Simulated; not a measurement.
# Ni2TiSn, PBEsol: a self-consistent calculation at fixed positions

Program: an electronic-structure code (development build), plane waves with its own PAW datasets. The cell matches entry 1538588 of the Crystallography Open Database, at 1.033 times its volume per atom.

## Input

Lengths are in Å, energies in eV and positions fractional. Keys for the starting density, mixing and convergence are left out.

```yaml
crystal:
  lattice:
    - [0.0, 3.077478, 3.077478]
    - [3.077478, 0.0, 3.077478]
    - [3.077478, 3.077478, 0.0]
  atoms:
    - { symbol: Ni, position: [0.25, 0.25, 0.25] }
    - { symbol: Ni, position: [0.75, 0.75, 0.75] }
    - { symbol: Ti, position: [0.5, 0.5, 0.5] }
    - { symbol: Sn, position: [0.0, 0.0, 0.0] }
kpoints:
  mp_grid: { grid: [5, 5, 5], shift: [0.0, 0.0, 0.0] }
magnetization:
  spin_polarized: false
scf:
  occupations: { method: fermi_dirac }
  lower_state_search: "off"
hamiltonian:
  pseudopotentials: { kind: paw }
  xc: pbesol
basis:
  ecutwfc: 420
```

## Result

- Free energy: -20035.5106 eV per cell, -5008.8776 eV per atom (its zero depends on the PAW datasets)
- Energy extrapolated to zero smearing: -20035.4787 eV per cell
- Valence electrons: 62
- k-points at the start of the run: 10
- Spin: not polarised

Electrons near each atom are the smooth valence density's integral over a sphere (radii in Å: Ni 1.38, Ti 1.40, Sn 1.40). The spheres may overlap, only waves up to 11 Å⁻¹ are summed, and the values aren't ionic charges.

| Atom | Electrons |
|---|---|
| Ni 1 | 17.86 |
| Ni 2 | 17.86 |
| Ti 3 | 10.81 |
| Sn 4 | 12.42 |

Long-wave Fourier components of the smooth valence density, as its integral over the cell times exp(-iG·r), in electrons:

| h k l | d, Å | Re | Im |
|---|---|---|---|
| 1 1 1 | 3.554 | 1.09 | 0.00 |
| 0 0 1 | 3.554 | 1.09 | 0.00 |
| 0 1 0 | 3.554 | 1.09 | 0.00 |
| 1 0 0 | 3.554 | 1.09 | 0.00 |
| 0 1 1 | 3.078 | -11.9 | 0.00 |
| 1 0 1 | 3.078 | -11.9 | 0.00 |
| 1 1 0 | 3.078 | -11.9 | 0.00 |
| 1 2 1 | 2.176 | 33.4 | 0.00 |
| 2 1 1 | 2.176 | 33.4 | 0.00 |
| 0 1 -1 | 2.176 | 33.4 | 0.00 |
| 1 0 -1 | 2.176 | 33.4 | 0.00 |
| 1 1 2 | 2.176 | 33.4 | 0.00 |
| 1 -1 0 | 2.176 | 33.4 | 0.00 |
| 0 2 1 | 1.856 | 0.36 | 0.00 |

This state isn't known to be the ground state.
